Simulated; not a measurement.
# Nb3Ge6, r2SCAN: a self-consistent calculation at fixed positions

Program: an electronic-structure code (development build), plane waves with its own PAW datasets. The cell is strained, with displaced atoms. It was generated, and needn't be a real material.

## Input

Lengths are in Å, energies in eV and positions fractional. Keys for the starting density, mixing and convergence are left out.

```yaml
crystal:
  lattice:
    - [2.605072, 4.226917, -0.005207]
    - [-2.474582, 4.151578, 0.047151]
    - [-0.071494, 0.033067, 6.814721]
  atoms:
    - { symbol: Nb, position: [0.496975, 0.503797, 0.510379] }
    - { symbol: Nb, position: [0.504807, 0.989505, 0.856743] }
    - { symbol: Nb, position: [0.979007, 0.518462, 0.166305] }
    - { symbol: Ge, position: [0.192872, 0.158673, 0.486154] }
    - { symbol: Ge, position: [0.841313, 0.323107, 0.866424] }
    - { symbol: Ge, position: [0.716921, 0.149992, 0.156938] }
    - { symbol: Ge, position: [0.781042, 0.872127, 0.519886] }
    - { symbol: Ge, position: [0.132268, 0.670985, 0.810513] }
    - { symbol: Ge, position: [0.330814, 0.824752, 0.172314] }
kpoints:
  mp_grid: { grid: [4, 4, 3], shift: [0.5, 0.0, 0.0] }
magnetization:
  spin_polarized: false
scf:
  occupations: { method: fermi_dirac, width: 0.1492 }
  lower_state_search: "off"
hamiltonian:
  pseudopotentials: { kind: paw }
  xc: r2scan
basis:
  ecutwfc: 500
```

## Result

- Free energy: -39509.9186 eV per cell, -4389.9910 eV per atom (its zero depends on the PAW datasets)
- Energy extrapolated to zero smearing: -39509.7884 eV per cell
- Valence electrons: 123
- k-points at the start of the run: 24
- Spin: not polarised

Electrons near each atom are the smooth valence density's integral over a sphere (radii in Å: Nb 1.40, Ge 1.40). The spheres may overlap, only waves up to 11 Å⁻¹ are summed, and the values aren't ionic charges.

| Atom | Electrons |
|---|---|
| Nb 1 | 11.40 |
| Nb 2 | 11.47 |
| Nb 3 | 11.50 |
| Ge 4 | 13.16 |
| Ge 5 | 13.32 |
| Ge 6 | 13.32 |
| Ge 7 | 13.26 |
| Ge 8 | 13.21 |
| Ge 9 | 13.23 |

Long-wave Fourier components of the smooth valence density, as the integral over the cell of the density times exp(-iG·r), in electrons:

| h k l | d, Å | Re | Im |
|---|---|---|---|
| 0 0 1 | 6.813 | 2.35 | -0.28 |
| 1 0 0 | 4.402 | 2.85 | 4.26 |
| 0 1 0 | 4.284 | 6.30 | 1.29 |
| 1 1 0 | 4.188 | 1.16 | -0.34 |
| 1 0 -1 | 3.719 | 4.66 | 1.68 |
| 1 0 1 | 3.676 | 3.98 | 8.24 |
| 0 1 1 | 3.665 | -5.00 | -5.68 |
| 0 1 -1 | 3.590 | -1.56 | 3.19 |
| 1 1 1 | 3.584 | 1.31 | -5.40 |
| 1 1 -1 | 3.551 | 12.2 | 0.38 |
| 0 0 2 | 3.407 | 3.90 | -1.65 |
| 1 0 -2 | 2.711 | -7.28 | 0.30 |
| 0 1 2 | 2.697 | 11.6 | -12.4 |
| 1 0 2 | 2.678 | -1.53 | 9.21 |

This state isn't known to be the ground state.
